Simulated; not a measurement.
# F6MgPd, r2SCAN: a self-consistent calculation at fixed positions

Program: an electronic-structure code (development build), plane waves with its own PAW datasets. The cell is disordered. It was generated, and needn't be a real material.

## Input

Lengths are in Å, energies in eV and positions fractional. Keys for the starting density, mixing and convergence are left out.

```yaml
crystal:
  lattice:
    - [3.898337, -1.307924, -0.003681]
    - [0.073425, 5.079678, 1.069656]
    - [-1.30484, -0.380676, 4.946433]
  atoms:
    - { symbol: F, position: [0.481478, 0.653511, 0.837664] }
    - { symbol: F, position: [0.753152, 0.406405, 0.921447] }
    - { symbol: F, position: [0.039212, 0.018152, 0.147805] }
    - { symbol: F, position: [0.211852, 0.551069, 0.106524] }
    - { symbol: F, position: [0.255978, 0.574192, 0.478824] }
    - { symbol: F, position: [0.464128, 0.923711, 0.080918] }
    - { symbol: Mg, position: [0.622284, 0.303636, 0.392263] }
    - { symbol: Pd, position: [0.018834, 0.888066, 0.654122] }
kpoints:
  mp_grid: { grid: [5, 4, 4], shift: [0.5, 0.0, 0.0] }
magnetization:
  spin_polarized: false
scf:
  occupations: { method: fermi_dirac }
  lower_state_search: "off"
hamiltonian:
  pseudopotentials: { kind: paw }
  xc: r2scan
basis:
  ecutwfc: 500
```

## Result

- Free energy: -13755.8531 eV per cell, -1719.4816 eV per atom (its zero depends on the PAW datasets)
- Energy extrapolated to zero smearing: -13755.6868 eV per cell
- Valence electrons: 70
- k-points at the start of the run: 42
- Spin: not polarised

Electrons near each atom are the smooth valence density's integral over a sphere (radii in Å: F 0.96, Mg 1.40, Pd 1.40). The spheres may overlap, only waves up to 11 Å⁻¹ are summed, and the values aren't ionic charges.

| Atom | Electrons |
|---|---|
| F 1 | 6.53 |
| F 2 | 6.56 |
| F 3 | 6.55 |
| F 4 | 6.51 |
| F 5 | 6.59 |
| F 6 | 6.53 |
| Mg 7 | 8.36 |
| Pd 8 | 16.74 |

Long-wave Fourier components of the smooth valence density, as the integral over the cell of the density times exp(-iG·r), in electrons:

| h k l | d, Å | Re | Im |
|---|---|---|---|
| 0 0 1 | 4.996 | 2.27 | 2.61 |
| 0 1 0 | 4.946 | 0.17 | 10.7 |
| 1 0 0 | 3.852 | 3.43 | -5.64 |
| 0 1 1 | 3.629 | -12.5 | 2.44 |
| 1 -1 0 | 3.561 | -0.12 | -4.96 |
| 0 1 -1 | 3.412 | 10.5 | -0.31 |
| 1 0 -1 | 3.381 | -2.43 | -5.15 |
| 1 -1 -1 | 3.262 | -10.4 | -1.74 |
| 1 0 1 | 2.802 | -8.69 | 6.31 |
| 1 1 0 | 2.695 | 24.6 | 5.23 |
| 1 -1 1 | 2.636 | -0.42 | 15.6 |
| 0 0 2 | 2.498 | 5.22 | -6.86 |
| 1 1 -1 | 2.479 | -10.7 | -19.5 |
| 0 2 0 | 2.473 | 10.8 | 9.80 |

This state isn't known to be the ground state.
